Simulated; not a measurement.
# CH2, PBEsol: a self-consistent calculation at fixed positions

Program: an electronic-structure code (development build), plane waves with its own PAW datasets. The cell is a known structure type with other elements put in, at an estimated volume. It was generated, and needn't be a real material.

## Input

Lengths are in Å, energies in eV and positions fractional. Keys for the starting density, mixing and convergence are left out.

```yaml
crystal:
  lattice:
    - [0.0, 2.048184, 2.048184]
    - [2.048184, 0.0, 2.048184]
    - [2.048184, 2.048184, 0.0]
  atoms:
    - { symbol: C, position: [0.0, 0.0, 0.0] }
    - { symbol: H, position: [0.25, 0.25, 0.25] }
    - { symbol: H, position: [0.75, 0.75, 0.75] }
kpoints:
  mp_grid: { grid: [7, 7, 7], shift: [0.0, 0.0, 0.0] }
magnetization:
  spin_polarized: false
scf:
  occupations: { method: fermi_dirac }
  lower_state_search: "off"
hamiltonian:
  pseudopotentials: { kind: paw }
  xc: pbesol
basis:
  ecutwfc: 420
```

## Result

- Free energy: -272.2663 eV per cell, -90.7554 eV per atom (its zero depends on the PAW datasets)
- Energy extrapolated to zero smearing: -272.2528 eV per cell
- Valence electrons: 6
- k-points at the start of the run: 20
- Spin: not polarised

Electrons near each atom are the smooth valence density's integral over a sphere (radii in Å: C 1.06, H 0.66). The spheres may overlap, only waves up to 11 Å⁻¹ are summed, and the values aren't ionic charges.

| Atom | Electrons |
|---|---|
| C 1 | 3.26 |
| H 2 | 0.51 |
| H 3 | 0.51 |

Long-wave Fourier components of the smooth valence density, as the integral over the cell of the density times exp(-iG·r), in electrons:

| h k l | d, Å | Re | Im |
|---|---|---|---|
| 0 0 1 | 2.365 | 1.53 | 0.00 |
| 0 1 0 | 2.365 | 1.53 | 0.00 |
| 1 0 0 | 2.365 | 1.53 | 0.00 |
| 1 1 1 | 2.365 | 1.53 | 0.00 |
| 0 1 1 | 2.048 | 0.45 | 0.00 |
| 1 0 1 | 2.048 | 0.45 | 0.00 |
| 1 1 0 | 2.048 | 0.45 | 0.00 |
| 0 1 -1 | 1.448 | 0.66 | 0.00 |
| 1 0 -1 | 1.448 | 0.66 | 0.00 |
| 1 1 2 | 1.448 | 0.66 | 0.00 |
| 1 2 1 | 1.448 | 0.66 | 0.00 |
| 1 -1 0 | 1.448 | 0.66 | 0.00 |
| 2 1 1 | 1.448 | 0.66 | 0.00 |
| 0 1 2 | 1.235 | 0.13 | 0.00 |

This state isn't known to be the ground state.
